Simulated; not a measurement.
# Ir2Sn2, PBE with spin-orbit coupling: a self-consistent calculation at fixed positions

Program: an electronic-structure code (development build), plane waves with its own PAW datasets. The cell is a known structure type with other elements put in, at an estimated volume. It was generated, and needn't be a real material.

## Input

Lengths are in Å, energies in eV and positions fractional. Keys for the starting density, mixing and convergence are left out.

```yaml
crystal:
  lattice:
    - [4.08235978, 0.0, 0.0]
    - [-2.04117989, 3.53543077, 0.0]
    - [0.0, 0.0, 5.41524311]
  atoms:
    - { symbol: Ir, position: [0.0, 0.0, 0.0], spin: 1, spin_axis: [0.0, 0.0, 1.0] }
    - { symbol: Ir, position: [0.0, 0.0, 0.5], spin: -1, spin_axis: [0.0, 0.0, 1.0] }
    - { symbol: Sn, position: [0.3333, 0.6667, 0.25] }
    - { symbol: Sn, position: [0.6666, 0.3333, 0.75] }
kpoints:
  mp_grid: { grid: [5, 5, 4], shift: [0.0, 0.0, 0.5] }
magnetization:
  noncollinear: true
  spin_orbit: true
scf:
  occupations: { method: fermi_dirac, width: 0.0443 }
hamiltonian:
  pseudopotentials: { kind: paw_fr }
  xc: pbe
basis:
  ecutwfc: 420
```

## Result

- Free energy: -35987.7246 eV per cell, -8996.9312 eV per atom (its zero depends on the PAW datasets)
- Energy extrapolated to zero smearing: -35987.7160 eV per cell
- Valence electrons: 62
- k-points at the start of the run: 36
- Spin: spinor wavefunctions, with every site's spin moment under 0.01 μB

Electrons near each atom are the smooth valence density's integral over a sphere (radii in Å: Ir 1.40, Sn 1.40). The spheres may overlap, only waves up to 11 Å⁻¹ are summed, and the values aren't ionic charges.

| Atom | Electrons |
|---|---|
| Ir 1 | 16.12 |
| Ir 2 | 16.12 |
| Sn 3 | 12.43 |
| Sn 4 | 12.43 |

Long-wave Fourier components of the smooth valence density, as its integral over the cell times exp(-iG·r), in electrons:

| h k l | d, Å | Re | Im |
|---|---|---|---|
| 0 1 0 | 3.535 | 13.7 | 0.00 |
| 1 0 0 | 3.535 | 13.7 | 0.00 |
| 1 -1 0 | 3.535 | 13.7 | 0.00 |
| 0 1 1 | 2.960 | 13.9 | 0.00 |
| 0 1 -1 | 2.960 | -13.9 | 0.00 |
| 1 0 1 | 2.960 | -13.9 | 0.00 |
| 1 0 -1 | 2.960 | 13.9 | 0.00 |
| 1 -1 1 | 2.960 | 13.9 | 0.00 |
| 1 -1 -1 | 2.960 | -13.9 | 0.00 |
| 0 0 2 | 2.708 | 2.98 | 0.00 |
| 0 1 2 | 2.150 | 18.6 | 0.00 |
| 0 1 -2 | 2.150 | 18.6 | 0.00 |
| 1 0 2 | 2.150 | 18.6 | 0.00 |
| 1 0 -2 | 2.150 | 18.6 | 0.00 |

This state isn't known to be the ground state.
